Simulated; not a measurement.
# K2H2O8, PBE: a self-consistent calculation at fixed positions

Program: an electronic-structure code (development build), plane waves with its own PAW datasets. The cell is a known structure type with other elements put in, then strained and with its atoms displaced. It was generated, and needn't be a real material.

## Input

Lengths are in Å, energies in eV and positions fractional. Keys for the starting density, mixing and convergence are left out.

```yaml
crystal:
  lattice:
    - [-0.048131, 5.474615, -0.015123]
    - [5.531796, -0.048131, 0.096826]
    - [2.633518, 2.73016, -6.211046]
  atoms:
    - { symbol: K, position: [0.12814, 0.372259, 0.252185] }
    - { symbol: K, position: [0.868212, 0.619466, 0.756529] }
    - { symbol: H, position: [0.382283, 0.12746, 0.74702] }
    - { symbol: H, position: [0.627978, 0.872108, 0.251153] }
    - { symbol: O, position: [0.414441, 0.268405, 0.904799] }
    - { symbol: O, position: [0.764996, 0.67397, 0.412084] }
    - { symbol: O, position: [0.18245, 0.828332, 0.906707] }
    - { symbol: O, position: [0.327388, 0.918522, 0.408484] }
    - { symbol: O, position: [0.592063, 0.726388, 0.099043] }
    - { symbol: O, position: [0.233471, 0.320228, 0.595031] }
    - { symbol: O, position: [0.815772, 0.173261, 0.098933] }
    - { symbol: O, position: [0.67461, 0.082537, 0.593087] }
kpoints:
  mp_grid: { grid: [4, 4, 3], shift: [0.0, 0.5, 0.0] }
magnetization:
  spin_polarized: false
scf:
  occupations: { method: fermi_dirac }
  lower_state_search: "off"
hamiltonian:
  pseudopotentials: { kind: paw }
  xc: pbe
basis:
  ecutwfc: 420
```

## Result

- Free energy: -7612.2817 eV per cell, -634.3568 eV per atom (its zero depends on the PAW datasets)
- Energy extrapolated to zero smearing: -7611.7615 eV per cell
- Valence electrons: 68
- k-points at the start of the run: 24
- Spin: not polarised

Electrons near each atom are the smooth valence density's integral over a sphere (radii in Å: K 1.40, H 0.66, O 0.95). The spheres may overlap, only waves up to 11 Å⁻¹ are summed, and the values aren't ionic charges.

| Atom | Electrons |
|---|---|
| K 1 | 7.86 |
| K 2 | 7.86 |
| H 3 | 0.40 |
| H 4 | 0.40 |
| O 5 | 5.16 |
| O 6 | 5.15 |
| O 7 | 5.14 |
| O 8 | 5.14 |
| O 9 | 5.17 |
| O 10 | 5.15 |
| O 11 | 5.15 |
| O 12 | 5.15 |

Long-wave Fourier components of the smooth valence density, as its integral over the cell times exp(-iG·r), in electrons:

| h k l | d, Å | Re | Im |
|---|---|---|---|
| 0 0 1 | 6.249 | -0.18 | -0.02 |
| 0 1 0 | 5.122 | -0.81 | -0.43 |
| 1 0 1 | 5.023 | -0.25 | 0.09 |
| 1 0 0 | 5.005 | -0.10 | 0.40 |
| 0 1 1 | 4.992 | -0.90 | 0.07 |
| 1 -1 0 | 3.924 | 0.58 | -0.39 |
| 1 1 1 | 3.857 | 0.45 | 0.08 |
| 0 1 -1 | 3.384 | -1.31 | 0.29 |
| 1 -1 1 | 3.366 | 15.0 | -0.63 |
| 1 0 2 | 3.323 | 1.70 | 0.20 |
| 1 1 0 | 3.313 | -14.9 | -0.56 |
| 1 0 -1 | 3.307 | -1.06 | 0.22 |
| 1 -1 -1 | 3.282 | -14.6 | -0.38 |
| 0 1 2 | 3.273 | -1.04 | 0.20 |

This state isn't known to be the ground state.
